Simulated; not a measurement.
# B4Ir4Eu2, PBE: a self-consistent calculation at fixed positions

Program: an electronic-structure code (development build), plane waves with its own PAW datasets. The cell is strained, with displaced atoms. It was generated, and needn't be a real material.

## Input

Lengths are in Å, energies in eV and positions fractional. Keys for the starting density, mixing and convergence are left out.

```yaml
crystal:
  lattice:
    - [-0.000833, 4.733339, 3.047279]
    - [0.000723, -4.734166, 3.048562]
    - [5.40927, -0.000475, -3.048018]
  atoms:
    - { symbol: B, position: [0.656574, 0.771521, 0.204667] }
    - { symbol: B, position: [0.026924, 0.440053, 0.240341] }
    - { symbol: B, position: [0.299754, 0.168127, 0.730376] }
    - { symbol: B, position: [0.942863, 0.556435, 0.777357] }
    - { symbol: Ir, position: [0.738688, 0.47262, 0.956969] }
    - { symbol: Ir, position: [0.006731, 0.772499, 0.517875] }
    - { symbol: Ir, position: [0.271917, 0.529436, 0.989541] }
    - { symbol: Ir, position: [0.009866, 0.272519, 0.513343] }
    - { symbol: Eu, position: [0.370742, 0.125999, 0.250287] }
    - { symbol: Eu, position: [0.620809, 0.855224, 0.724891] }
kpoints:
  mp_grid: { grid: [4, 4, 4], shift: [0.5, 0.5, 0.5] }
magnetization:
  spin_polarized: false
scf:
  occupations: { method: fermi_dirac }
  lower_state_search: "off"
hamiltonian:
  pseudopotentials: { kind: paw }
  xc: pbe
basis:
  ecutwfc: 420
```

## Result

- Free energy: -65889.3694 eV per cell, -6588.9369 eV per atom (its zero depends on the PAW datasets)
- Energy extrapolated to zero smearing: -65888.4987 eV per cell
- Valence electrons: 114
- k-points at the start of the run: 32
- Spin: not polarised

Electrons near each atom are the smooth valence density's integral over a sphere (radii in Å: B 1.15, Ir 1.40, Eu 1.40). The spheres may overlap, only waves up to 11 Å⁻¹ are summed, and the values aren't ionic charges.

| Atom | Electrons |
|---|---|
| B 1 | 3.18 |
| B 2 | 2.84 |
| B 3 | 3.28 |
| B 4 | 3.58 |
| Ir 5 | 16.54 |
| Ir 6 | 16.30 |
| Ir 7 | 16.53 |
| Ir 8 | 16.23 |
| Eu 9 | 14.70 |
| Eu 10 | 14.76 |

Long-wave Fourier components of the smooth valence density, as its integral over the cell times exp(-iG·r), in electrons:

| h k l | d, Å | Re | Im |
|---|---|---|---|
| 0 0 1 | 5.409 | -1.72 | 7.46 |
| 1 -1 0 | 4.734 | -0.47 | -0.43 |
| 0 1 0 | 4.633 | -12.1 | 1.43 |
| 0 1 -1 | 4.632 | -10.9 | 4.46 |
| 1 0 -1 | 4.632 | -9.69 | -1.74 |
| 1 0 0 | 4.631 | 8.04 | -1.68 |
| 1 -1 -1 | 3.563 | 12.5 | -1.47 |
| 1 -1 1 | 3.562 | -16.9 | -0.48 |
| 1 1 -1 | 3.048 | 4.41 | -0.74 |
| 0 1 1 | 2.950 | -32.8 | -3.91 |
| 1 0 -2 | 2.949 | 30.7 | -0.09 |
| 0 1 -2 | 2.949 | -32.1 | 8.58 |
| 1 0 1 | 2.949 | -33.9 | 1.95 |
| 1 -2 0 | 2.713 | 4.08 | -5.92 |

This state isn't known to be the ground state.
